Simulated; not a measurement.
# Sb2Ag6Hg6, a composed functional: a self-consistent calculation at fixed positions

Program: an electronic-structure code (development build), plane waves with its own PAW datasets. The cell is a known structure type with other elements put in, then strained and with its atoms displaced. It was generated, and needn't be a real material.

## Input

Lengths are in Å, energies in eV and positions fractional. Keys for the starting density, mixing and convergence are left out.

```yaml
crystal:
  lattice:
    - [5.545202, 3.194238, 2.942429]
    - [-5.543803, 3.218072, 2.913625]
    - [0.021341, -6.383287, 2.89619]
  atoms:
    - { symbol: Sb, position: [0.963285, 0.982913, 0.012766] }
    - { symbol: Sb, position: [0.508024, 0.491399, 0.492319] }
    - { symbol: Ag, position: [0.458226, 0.268419, 0.935205] }
    - { symbol: Ag, position: [0.929729, 0.459378, 0.273261] }
    - { symbol: Ag, position: [0.268678, 0.917554, 0.469476] }
    - { symbol: Ag, position: [0.433214, 0.758863, 0.968017] }
    - { symbol: Ag, position: [0.755227, 0.975503, 0.41093] }
    - { symbol: Ag, position: [0.952599, 0.413281, 0.77023] }
    - { symbol: Hg, position: [0.555552, 0.246023, 0.247401] }
    - { symbol: Hg, position: [0.248253, 0.582068, 0.245695] }
    - { symbol: Hg, position: [0.256967, 0.259079, 0.585824] }
    - { symbol: Hg, position: [0.739323, 0.720831, 0.078836] }
    - { symbol: Hg, position: [0.7154, 0.059483, 0.732034] }
    - { symbol: Hg, position: [0.066925, 0.74431, 0.736309] }
kpoints:
  mp_grid: { grid: [3, 3, 3], shift: [0.0, 0.0, 0.5] }
magnetization:
  spin_polarized: false
scf:
  occupations: { method: fermi_dirac }
  lower_state_search: "off"
hamiltonian:
  pseudopotentials: { kind: paw }
  xc:
    exchange: { pbe: { weight: 1.0, kappa: 0.979, mu: 0.2246 } }
    correlation: pbe
basis:
  ecutwfc: 420
```

## Result

- Free energy: -141514.6479 eV per cell, -10108.1891 eV per atom (its zero depends on the PAW datasets)
- Energy extrapolated to zero smearing: -141514.5570 eV per cell
- Valence electrons: 264
- k-points at the start of the run: 14
- Spin: not polarised

Electrons near each atom are the smooth valence density's integral over a sphere (radii in Å: Sb 1.40, Ag 1.40, Hg 1.40). The spheres may overlap, only waves up to 11 Å⁻¹ are summed, and the values aren't ionic charges.

| Atom | Electrons |
|---|---|
| Sb 1 | 13.40 |
| Sb 2 | 13.60 |
| Ag 3 | 18.47 |
| Ag 4 | 18.28 |
| Ag 5 | 18.29 |
| Ag 6 | 18.35 |
| Ag 7 | 18.32 |
| Ag 8 | 18.20 |
| Hg 9 | 19.22 |
| Hg 10 | 19.01 |
| Hg 11 | 18.94 |
| Hg 12 | 19.15 |
| Hg 13 | 18.94 |
| Hg 14 | 18.82 |

Long-wave Fourier components of the smooth valence density, as its integral over the cell times exp(-iG·r), in electrons:

| h k l | d, Å | Re | Im |
|---|---|---|---|
| 1 0 0 | 6.487 | -8.19 | 3.04 |
| 0 1 0 | 6.469 | -3.86 | 0.70 |
| 0 0 1 | 6.443 | -1.55 | -3.27 |
| 0 1 -1 | 5.549 | -15.6 | 0.99 |
| 1 -1 0 | 5.544 | -13.8 | -0.54 |
| 1 0 -1 | 5.528 | -12.5 | 2.20 |
| 1 1 -1 | 4.217 | -1.91 | 2.23 |
| 1 -1 1 | 4.217 | 7.76 | -0.36 |
| 1 -1 -1 | 4.189 | 5.39 | 2.64 |
| 1 1 0 | 3.991 | -2.72 | 39.0 |
| 1 0 1 | 3.985 | 0.96 | 35.4 |
| 0 1 1 | 3.969 | -0.43 | 35.7 |
| 0 2 -1 | 3.358 | -36.4 | 6.89 |
| 2 -1 0 | 3.358 | -44.8 | 9.39 |

This state isn't known to be the ground state.
